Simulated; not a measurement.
# RuNaO2, PBE with spin-orbit coupling: a self-consistent calculation at fixed positions

Program: an electronic-structure code (development build), plane waves with its own PAW datasets. The cell is strained, with displaced atoms. It was generated, and needn't be a real material.

## Input

Lengths are in Å, energies in eV and positions fractional. Keys for the starting density, mixing and convergence are left out.

```yaml
crystal:
  lattice:
    - [1.524696, 2.608654, 0.007117]
    - [-1.506838, 2.598344, 0.00169]
    - [0.003931, -1.726401, 5.540271]
  atoms:
    - { symbol: Ru, position: [0.492879, 0.51757, 0.508538], spin: 2, spin_axis: [0.00068, -0.2975, 0.95472] }
    - { symbol: Na, position: [0.005142, 0.001669, 0.996914] }
    - { symbol: O, position: [0.26121, 0.218207, 0.703182] }
    - { symbol: O, position: [0.77019, 0.734264, 0.285179] }
kpoints:
  mp_grid: { grid: [7, 7, 3], shift: [0.5, 0.5, 0.0] }
magnetization:
  noncollinear: true
  spin_orbit: true
scf:
  occupations: { method: gaussian, width: 0.0496 }
hamiltonian:
  pseudopotentials: { kind: paw_fr }
  xc: pbe
basis:
  ecutwfc: 420
```

## Result

- Free energy: -8500.7331 eV per cell, -2125.1833 eV per atom (its zero depends on the PAW datasets)
- Energy extrapolated to zero smearing: -8500.7313 eV per cell
- Valence electrons: 37
- k-points at the start of the run: 147
- Spin: spinor wavefunctions
- Total spin moment of the cell: about (-0.4, -0.9, -0.1) μB

Electrons near each atom are the smooth valence density's integral over a sphere (radii in Å: Ru 1.40, Na 1.40, O 0.95). The spheres may overlap, only waves up to 11 Å⁻¹ are summed, and the values aren't ionic charges. The spin moments are the program's own, under a smooth weight round each atom that overlaps its neighbours', so an atom can show some of a neighbour's spin and they needn't add up to the total.

| Atom | Electrons | Spin moment (x, y, z), μB |
|---|---|---|
| Ru 1 | 15.43 | -0.33, -0.67, -0.09 |
| Na 2 | 8.49 | 0.00, 0.00, 0.00 |
| O 3 | 5.73 | -0.07, -0.13, -0.02 |
| O 4 | 5.66 | -0.06, -0.11, -0.01 |

Long-wave Fourier components of the smooth valence density, as the integral over the cell of the density times exp(-iG·r), in electrons:

| h k l | d, Å | Re | Im |
|---|---|---|---|
| 0 0 1 | 5.543 | -8.31 | 0.75 |
| 0 0 2 | 2.772 | 7.84 | -1.26 |
| 1 0 0 | 2.597 | -1.84 | -0.58 |
| 0 1 0 | 2.580 | -1.59 | 0.90 |
| 1 1 -1 | 2.571 | -0.61 | -0.28 |
| 1 0 -1 | 2.502 | 6.56 | 1.50 |
| 0 1 -1 | 2.493 | 6.52 | -1.50 |
| 1 1 0 | 2.487 | 6.33 | -1.18 |
| 1 0 1 | 2.226 | 19.2 | -0.55 |
| 0 1 1 | 2.210 | 18.8 | 0.13 |
| 1 1 -2 | 2.203 | 18.6 | -0.31 |
| 1 0 -2 | 2.057 | 2.19 | -1.81 |
| 0 1 -2 | 2.056 | 2.04 | -0.03 |
| 1 1 1 | 2.053 | 1.34 | 0.77 |

This state isn't known to be the ground state.
